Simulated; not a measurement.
# Pd4Tl8, a composed functional: a self-consistent calculation at fixed positions

Program: an electronic-structure code (development build), plane waves with its own PAW datasets. The cell is strained, with displaced atoms. It was generated, and needn't be a real material.

## Input

Lengths are in Å, energies in eV and positions fractional. Keys for the starting density, mixing and convergence are left out.

```yaml
crystal:
  lattice:
    - [0.092928, 6.811823, 5.798013]
    - [3.51346, -3.357808, 2.897092]
    - [3.456089, 3.375587, -2.80934]
  atoms:
    - { symbol: Pd, position: [0.101196, 0.105764, 0.863945] }
    - { symbol: Pd, position: [0.627326, 0.644844, 0.381101] }
    - { symbol: Pd, position: [0.366321, 0.387735, 0.632906] }
    - { symbol: Pd, position: [0.863015, 0.879318, 0.108281] }
    - { symbol: Tl, position: [0.328216, 0.836635, 0.532162] }
    - { symbol: Tl, position: [0.825077, 0.331746, 0.994078] }
    - { symbol: Tl, position: [0.086992, 0.246203, 0.426708] }
    - { symbol: Tl, position: [0.58007, 0.746174, 0.910915] }
    - { symbol: Tl, position: [0.18675, 0.682609, 0.972556] }
    - { symbol: Tl, position: [0.655868, 0.149518, 0.501152] }
    - { symbol: Tl, position: [0.405909, 0.27206, 0.108084] }
    - { symbol: Tl, position: [0.90959, 0.756962, 0.572027] }
kpoints:
  mp_grid: { grid: [2, 4, 4], shift: [0.0, 0.0, 0.0] }
magnetization:
  spin_polarized: false
scf:
  occupations: { method: fermi_dirac }
  lower_state_search: "off"
hamiltonian:
  pseudopotentials: { kind: paw }
  xc: { exchange: slater, correlation: pbe }
basis:
  ecutwfc: 420
```

## Result

- Free energy: -115580.3841 eV per cell, -9631.6987 eV per atom (its zero depends on the PAW datasets)
- Energy extrapolated to zero smearing: -115580.2929 eV per cell
- Valence electrons: 176
- k-points at the start of the run: 20
- Spin: not polarised

Electrons near each atom are the smooth valence density's integral over a sphere (radii in Å: Pd 1.40, Tl 1.40). The spheres may overlap, only waves up to 11 Å⁻¹ are summed, and the values aren't ionic charges.

| Atom | Electrons |
|---|---|
| Pd 1 | 17.24 |
| Pd 2 | 17.23 |
| Pd 3 | 17.26 |
| Pd 4 | 17.22 |
| Tl 5 | 11.30 |
| Tl 6 | 11.25 |
| Tl 7 | 11.26 |
| Tl 8 | 11.27 |
| Tl 9 | 11.29 |
| Tl 10 | 11.26 |
| Tl 11 | 11.25 |
| Tl 12 | 11.27 |

Long-wave Fourier components of the smooth valence density, as its integral over the cell times exp(-iG·r), in electrons:

| h k l | d, Å | Re | Im |
|---|---|---|---|
| 1 0 0 | 8.826 | -0.76 | 0.68 |
| 0 1 0 | 5.484 | 3.33 | 4.35 |
| 0 0 1 | 5.398 | -1.26 | 6.16 |
| 1 0 1 | 4.868 | 41.6 | 5.28 |
| 1 -1 0 | 4.844 | 43.1 | 6.78 |
| 1 1 0 | 4.492 | 3.33 | 0.55 |
| 2 0 0 | 4.413 | -3.91 | 1.36 |
| 1 0 -1 | 4.380 | -2.20 | -0.57 |
| 0 1 -1 | 4.354 | 3.17 | -0.35 |
| 1 -1 1 | 4.183 | -1.49 | -2.24 |
| 1 1 -1 | 3.676 | 5.46 | -6.43 |
| 2 0 1 | 3.633 | -0.55 | 5.90 |
| 2 -1 0 | 3.589 | 2.13 | -0.31 |
| 0 1 1 | 3.484 | 15.3 | 1.05 |

This state isn't known to be the ground state.
